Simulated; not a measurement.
# H2Si2Ga2Ca2, PBE: a self-consistent calculation at fixed positions

Program: an electronic-structure code (development build), plane waves with its own PAW datasets. The cell is strained, with displaced atoms. It was generated, and needn't be a real material.

## Input

Lengths are in Å, energies in eV and positions fractional. Keys for the starting density, mixing and convergence are left out.

```yaml
crystal:
  lattice:
    - [3.985618, 0.138619, -4.821041]
    - [-1.907645, 3.525123, -0.029964]
    - [4.16721, 0.162901, 4.977023]
  atoms:
    - { symbol: H, position: [0.372871, 0.310552, 0.293852] }
    - { symbol: H, position: [0.848521, 0.299144, 0.761695] }
    - { symbol: Si, position: [0.445939, 0.65817, 0.867325] }
    - { symbol: Si, position: [0.961487, 0.667142, 0.383082] }
    - { symbol: Ga, position: [0.06664, 0.344084, 0.623563] }
    - { symbol: Ga, position: [0.573387, 0.335749, 0.117318] }
    - { symbol: Ca, position: [0.994587, 0.019594, 0.011112] }
    - { symbol: Ca, position: [0.495486, 0.991457, 0.49494] }
kpoints:
  mp_grid: { grid: [3, 5, 3], shift: [0.0, 0.0, 0.5] }
magnetization:
  spin_polarized: false
scf:
  occupations: { method: fermi_dirac }
  lower_state_search: "off"
hamiltonian:
  pseudopotentials: { kind: paw }
  xc: pbe
basis:
  ecutwfc: 420
```

## Result

- Free energy: -12505.7683 eV per cell, -1563.2210 eV per atom (its zero depends on the PAW datasets)
- Energy extrapolated to zero smearing: -12505.7572 eV per cell
- Valence electrons: 56
- k-points at the start of the run: 23
- Spin: not polarised

Electrons near each atom are the smooth valence density's integral over a sphere (radii in Å: H 0.66, Si 1.40, Ga 1.40, Ca 1.40). The spheres may overlap, only waves up to 11 Å⁻¹ are summed, and the values aren't ionic charges.

| Atom | Electrons |
|---|---|
| H 1 | 0.65 |
| H 2 | 0.66 |
| Si 3 | 3.34 |
| Si 4 | 3.36 |
| Ga 5 | 12.29 |
| Ga 6 | 12.16 |
| Ca 7 | 8.41 |
| Ca 8 | 8.44 |

Long-wave Fourier components of the smooth valence density, as its integral over the cell times exp(-iG·r), in electrons:

| h k l | d, Å | Re | Im |
|---|---|---|---|
| 0 0 1 | 5.959 | -0.11 | -0.28 |
| 1 0 0 | 5.762 | 0.17 | 0.30 |
| 1 0 -1 | 4.896 | -8.80 | -4.54 |
| 0 1 -1 | 3.725 | 0.20 | -0.38 |
| 1 -1 0 | 3.684 | -1.14 | 1.03 |
| 1 0 1 | 3.655 | 2.81 | 16.8 |
| 0 1 0 | 3.593 | -0.30 | -15.8 |
| 1 -1 1 | 3.433 | -1.52 | -13.7 |
| 1 0 -2 | 3.020 | -1.15 | 1.80 |
| 0 0 2 | 2.980 | 10.7 | -15.9 |
| 2 0 -1 | 2.942 | -0.22 | -0.32 |
| 1 -1 -1 | 2.901 | 26.4 | -8.09 |
| 1 1 -1 | 2.893 | 14.2 | 14.6 |
| 2 0 0 | 2.881 | 23.4 | -10.7 |

This state isn't known to be the ground state.
